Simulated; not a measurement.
# In2Co8, a composed functional: a self-consistent calculation at fixed positions

Program: an electronic-structure code (development build), plane waves with its own PAW datasets. The cell is a known structure type with other elements put in, at an estimated volume. It was generated, and needn't be a real material.

## Input

Lengths are in Å, energies in eV and positions fractional. Keys for the starting density, mixing and convergence are left out.

```yaml
crystal:
  lattice:
    - [-3.360838, 3.360838, 2.996568]
    - [3.360838, -3.360838, 2.996568]
    - [3.360838, 3.360838, -2.996568]
  atoms:
    - { symbol: In, position: [0.125, 0.875, 0.25] }
    - { symbol: In, position: [0.875, 0.125, 0.75] }
    - { symbol: Co, position: [0.357, 0.796, 0.561] }
    - { symbol: Co, position: [0.796, 0.735, 0.439] }
    - { symbol: Co, position: [0.735, 0.796, 0.939] }
    - { symbol: Co, position: [0.796, 0.357, 0.061] }
    - { symbol: Co, position: [0.643, 0.204, 0.439] }
    - { symbol: Co, position: [0.204, 0.643, 0.939] }
    - { symbol: Co, position: [0.265, 0.204, 0.061] }
    - { symbol: Co, position: [0.204, 0.265, 0.561] }
kpoints:
  mp_grid: { grid: [4, 4, 4], shift: [0.5, 0.5, 0.5] }
magnetization:
  spin_polarized: false
scf:
  occupations: { method: fermi_dirac, width: 0.0527 }
  lower_state_search: "off"
hamiltonian:
  pseudopotentials: { kind: paw }
  xc: { exchange: { rpbe: 0.89, pbe: 0.11 }, correlation: pbe }
basis:
  ecutwfc: 420
```

## Result

- Free energy: -52235.3392 eV per cell, -5223.5339 eV per atom (its zero depends on the PAW datasets)
- Energy extrapolated to zero smearing: -52235.1600 eV per cell
- Valence electrons: 162
- k-points at the start of the run: 11
- Spin: not polarised

Electrons near each atom are the smooth valence density's integral over a sphere (radii in Å: In 1.40, Co 1.39). The spheres may overlap, only waves up to 11 Å⁻¹ are summed, and the values aren't ionic charges.

| Atom | Electrons |
|---|---|
| In 1 | 13.10 |
| In 2 | 13.10 |
| Co 3 | 16.89 |
| Co 4 | 16.89 |
| Co 5 | 16.89 |
| Co 6 | 16.89 |
| Co 7 | 16.89 |
| Co 8 | 16.89 |
| Co 9 | 16.89 |
| Co 10 | 16.89 |

Long-wave Fourier components of the smooth valence density, as its integral over the cell times exp(-iG·r), in electrons:

| h k l | d, Å | Re | Im |
|---|---|---|---|
| 1 0 -1 | 4.473 | 9.74 | 0.00 |
| 0 1 0 | 4.473 | 9.74 | 0.00 |
| 0 1 -1 | 4.473 | -9.74 | 0.00 |
| 1 0 0 | 4.473 | 9.74 | 0.00 |
| 1 -1 -1 | 3.361 | 31.4 | 0.00 |
| 1 -1 1 | 3.361 | -31.4 | 0.00 |
| 0 1 1 | 2.687 | -17.2 | 0.00 |
| 0 1 -2 | 2.687 | 17.2 | 0.00 |
| 1 0 1 | 2.687 | 17.2 | 0.00 |
| 1 0 -2 | 2.687 | 17.2 | 0.00 |
| 1 -2 0 | 2.687 | 17.2 | 0.00 |
| 1 -2 1 | 2.687 | 17.2 | 0.00 |
| 2 -1 0 | 2.687 | 17.2 | 0.00 |
| 2 -1 -1 | 2.687 | -17.2 | 0.00 |

This state isn't known to be the ground state.
